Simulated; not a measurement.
# P4Ge2Zn2, a composed functional: a self-consistent calculation at fixed positions

Program: an electronic-structure code (development build), plane waves with its own PAW datasets. The cell is a known structure type with other elements put in, at an estimated volume. It was generated, and needn't be a real material.

## Input

Lengths are in Å, energies in eV and positions fractional. Keys for the starting density, mixing and convergence are left out.

```yaml
crystal:
  lattice:
    - [0.0, 5.560877, 0.0]
    - [5.560877, 0.0, 0.0]
    - [2.780439, 2.780439, -5.467706]
  atoms:
    - { symbol: P, position: [0.375, 0.389, 0.75] }
    - { symbol: P, position: [0.611, 0.125, 0.25] }
    - { symbol: P, position: [0.875, 0.861, 0.75] }
    - { symbol: P, position: [0.139, 0.625, 0.25] }
    - { symbol: Ge, position: [0.5, 0.5, 0.0] }
    - { symbol: Ge, position: [0.25, 0.75, 0.5] }
    - { symbol: Zn, position: [0.0, 0.0, 0.0] }
    - { symbol: Zn, position: [0.75, 0.25, 0.5] }
kpoints:
  mp_grid: { grid: [2, 2, 2], shift: [0, 0, 0] }
magnetization:
  spin_polarized: false
scf:
  occupations: { method: methfessel_paxton, width: 0.22 }
hamiltonian:
  pseudopotentials: { kind: paw }
  xc: { preset: r2scan0, exx: 0.251 }
basis:
  ecutwfc: 500
```

## Result

The hybrid ran on the mesh above. Its free energy and density were then corrected to a 4×4×4 mesh, by adding the change that an r2SCAN run showed between the two meshes.

- Free energy: -18290.3463 eV per cell, -2286.2933 eV per atom (its zero depends on the PAW datasets)
- Valence electrons: 72
- k-points at the start of the run: 4
- Spin: not polarised

Electrons near each atom are the smooth valence density's integral over a sphere (radii in Å: P 1.39, Ge 1.40, Zn 1.40). The spheres may overlap, only waves up to 11 Å⁻¹ are summed, and the values aren't ionic charges.

| Atom | Electrons |
|---|---|
| P 1 | 4.60 |
| P 2 | 4.60 |
| P 3 | 4.60 |
| P 4 | 4.60 |
| Ge 5 | 13.13 |
| Ge 6 | 13.13 |
| Zn 7 | 11.33 |
| Zn 8 | 11.33 |

Long-wave Fourier components of the smooth valence density, as its integral over the cell times exp(-iG·r), in electrons:

| h k l | d, Å | Re | Im |
|---|---|---|---|
| 0 1 0 | 4.957 | -1.94 | 1.94 |
| 1 0 0 | 4.957 | -1.94 | -1.94 |
| 0 1 1 | 4.957 | -1.94 | -1.94 |
| 1 0 1 | 4.957 | -1.94 | 1.94 |
| 1 1 0 | 3.192 | 37.4 | 8.16 |
| 1 1 2 | 3.192 | 37.4 | -8.16 |
| 1 -1 1 | 3.192 | 37.4 | 8.16 |
| 1 -1 -1 | 3.192 | 37.4 | -8.16 |
| 0 1 2 | 3.049 | -0.88 | 0.88 |
| 0 1 -1 | 3.049 | -0.88 | -0.88 |
| 1 0 2 | 3.049 | -0.88 | -0.88 |
| 1 0 -1 | 3.049 | -0.88 | 0.88 |
| 0 2 1 | 2.780 | 28.8 | 0.00 |
| 2 0 1 | 2.780 | 28.8 | 0.00 |

This state isn't known to be the ground state.
